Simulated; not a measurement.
# F8Pt2, PBE: a self-consistent calculation at fixed positions

Program: an electronic-structure code (development build), plane waves with its own PAW datasets. The cell is a known structure type with other elements put in, then strained and with its atoms displaced. It was generated, and needn't be a real material.

## Input

Lengths are in Å, energies in eV and positions fractional. Keys for the starting density, mixing and convergence are left out.

```yaml
crystal:
  lattice:
    - [0.01494, 4.638082, 2.93295]
    - [0.01381, -4.578231, 2.838059]
    - [4.709064, -0.029354, -2.862469]
  atoms:
    - { symbol: F, position: [0.287754, 0.018876, 0.345042] }
    - { symbol: F, position: [0.701382, 0.989865, 0.684433] }
    - { symbol: F, position: [0.704004, 0.983749, 0.16638] }
    - { symbol: F, position: [0.819514, 0.539441, 0.833311] }
    - { symbol: F, position: [0.730993, 0.466156, 0.26682] }
    - { symbol: F, position: [0.233835, 0.50723, 0.733661] }
    - { symbol: F, position: [0.203375, 0.392906, 0.191119] }
    - { symbol: F, position: [0.241484, 0.001783, 0.812139] }
    - { symbol: Pt, position: [0.977131, 0.012424, 0.981598] }
    - { symbol: Pt, position: [0.830362, 0.314765, 0.556706] }
kpoints:
  mp_grid: { grid: [4, 4, 4], shift: [0.0, 0.0, 0.0] }
magnetization:
  spin_polarized: false
scf:
  occupations: { method: fermi_dirac }
  lower_state_search: "off"
hamiltonian:
  pseudopotentials: { kind: paw }
  xc: pbe
basis:
  ecutwfc: 420
```

## Result

- Free energy: -31498.4008 eV per cell, -3149.8401 eV per atom (its zero depends on the PAW datasets)
- Energy extrapolated to zero smearing: -31498.3979 eV per cell
- Valence electrons: 92
- k-points at the start of the run: 36
- Spin: not polarised

Electrons near each atom are the smooth valence density's integral over a sphere (radii in Å: F 0.96, Pt 1.40). The spheres may overlap, only waves up to 11 Å⁻¹ are summed, and the values aren't ionic charges.

| Atom | Electrons |
|---|---|
| F 1 | 6.58 |
| F 2 | 6.80 |
| F 3 | 6.69 |
| F 4 | 6.91 |
| F 5 | 6.60 |
| F 6 | 6.76 |
| F 7 | 6.91 |
| F 8 | 6.65 |
| Pt 9 | 18.05 |
| Pt 10 | 17.91 |

Long-wave Fourier components of the smooth valence density, as the integral over the cell of the density times exp(-iG·r), in electrons:

| h k l | d, Å | Re | Im |
|---|---|---|---|
| 0 0 1 | 4.723 | 4.41 | 6.88 |
| 1 -1 0 | 4.607 | -3.64 | 3.61 |
| 1 0 0 | 4.390 | 19.6 | 12.9 |
| 1 0 -1 | 4.360 | 11.7 | -14.0 |
| 0 1 0 | 4.326 | 9.67 | -16.6 |
| 0 1 -1 | 4.297 | 16.7 | 10.6 |
| 1 -1 1 | 3.298 | 20.7 | -3.01 |
| 1 -1 -1 | 3.298 | 24.3 | 7.50 |
| 1 1 -1 | 2.885 | 2.39 | 4.26 |
| 1 0 1 | 2.665 | 6.19 | 0.84 |
| 0 1 1 | 2.650 | 7.27 | 7.32 |
| 1 0 -2 | 2.645 | 0.82 | 7.33 |
| 0 1 -2 | 2.630 | 17.1 | -8.10 |
| 2 -1 0 | 2.630 | 3.93 | -10.1 |

This state isn't known to be the ground state.
